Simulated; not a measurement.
# Dy2C4Ni2, PBE: a self-consistent calculation at fixed positions

Program: an electronic-structure code (development build), plane waves with its own PAW datasets. The cell is strained, with displaced atoms. It was generated, and needn't be a real material.

## Input

Lengths are in Å, energies in eV and positions fractional. Keys for the starting density, mixing and convergence are left out.

```yaml
crystal:
  lattice:
    - [-6.981908, -0.130426, 0.133836]
    - [-0.097905, -2.259688, 3.13172]
    - [-0.015471, 2.201506, 3.088311]
  atoms:
    - { symbol: Dy, position: [0.001206, 0.996937, 0.011106] }
    - { symbol: Dy, position: [0.501636, 0.003233, 0.993895] }
    - { symbol: C, position: [0.252515, 0.141423, 0.463235] }
    - { symbol: C, position: [0.750033, 0.148263, 0.455013] }
    - { symbol: C, position: [0.255845, 0.462424, 0.148893] }
    - { symbol: C, position: [0.754409, 0.461945, 0.140887] }
    - { symbol: Ni, position: [0.249995, 0.617199, 0.62023] }
    - { symbol: Ni, position: [0.754857, 0.60679, 0.625465] }
kpoints:
  mp_grid: { grid: [3, 5, 5], shift: [0.5, 0.5, 0.5] }
magnetization:
  spin_polarized: false
scf:
  occupations: { method: fermi_dirac }
  lower_state_search: "off"
hamiltonian:
  pseudopotentials: { kind: paw }
  xc: pbe
basis:
  ecutwfc: 420
```

## Result

- Free energy: -33888.7174 eV per cell, -4236.0897 eV per atom (its zero depends on the PAW datasets)
- Energy extrapolated to zero smearing: -33887.9566 eV per cell
- Valence electrons: 92
- k-points at the start of the run: 38
- Spin: not polarised

Electrons near each atom are the smooth valence density's integral over a sphere (radii in Å: Dy 1.40, C 1.06, Ni 1.38). The spheres may overlap, only waves up to 11 Å⁻¹ are summed, and the values aren't ionic charges.

| Atom | Electrons |
|---|---|
| Dy 1 | 18.00 |
| Dy 2 | 18.00 |
| C 3 | 4.12 |
| C 4 | 4.13 |
| C 5 | 4.14 |
| C 6 | 4.20 |
| Ni 7 | 18.37 |
| Ni 8 | 18.37 |

Long-wave Fourier components of the smooth valence density, as its integral over the cell times exp(-iG·r), in electrons:

| h k l | d, Å | Re | Im |
|---|---|---|---|
| 1 0 0 | 6.975 | 0.43 | 0.04 |
| 0 1 0 | 3.654 | 4.23 | 13.5 |
| 0 0 1 | 3.592 | 5.46 | 14.4 |
| 2 0 0 | 3.487 | -11.8 | 0.82 |
| 1 1 0 | 3.308 | 0.46 | 0.20 |
| 1 0 -1 | 3.204 | 0.00 | 1.60 |
| 1 0 1 | 3.183 | -0.59 | -0.60 |
| 1 -1 0 | 3.170 | -1.13 | -1.46 |
| 0 1 1 | 3.108 | 20.8 | -22.0 |
| 1 1 1 | 2.879 | 0.13 | -0.92 |
| 1 -1 -1 | 2.801 | 0.02 | 1.64 |
| 2 1 0 | 2.591 | 42.7 | -13.5 |
| 2 0 -1 | 2.513 | 41.2 | 12.9 |
| 2 0 1 | 2.492 | 40.3 | -14.5 |

This state isn't known to be the ground state.
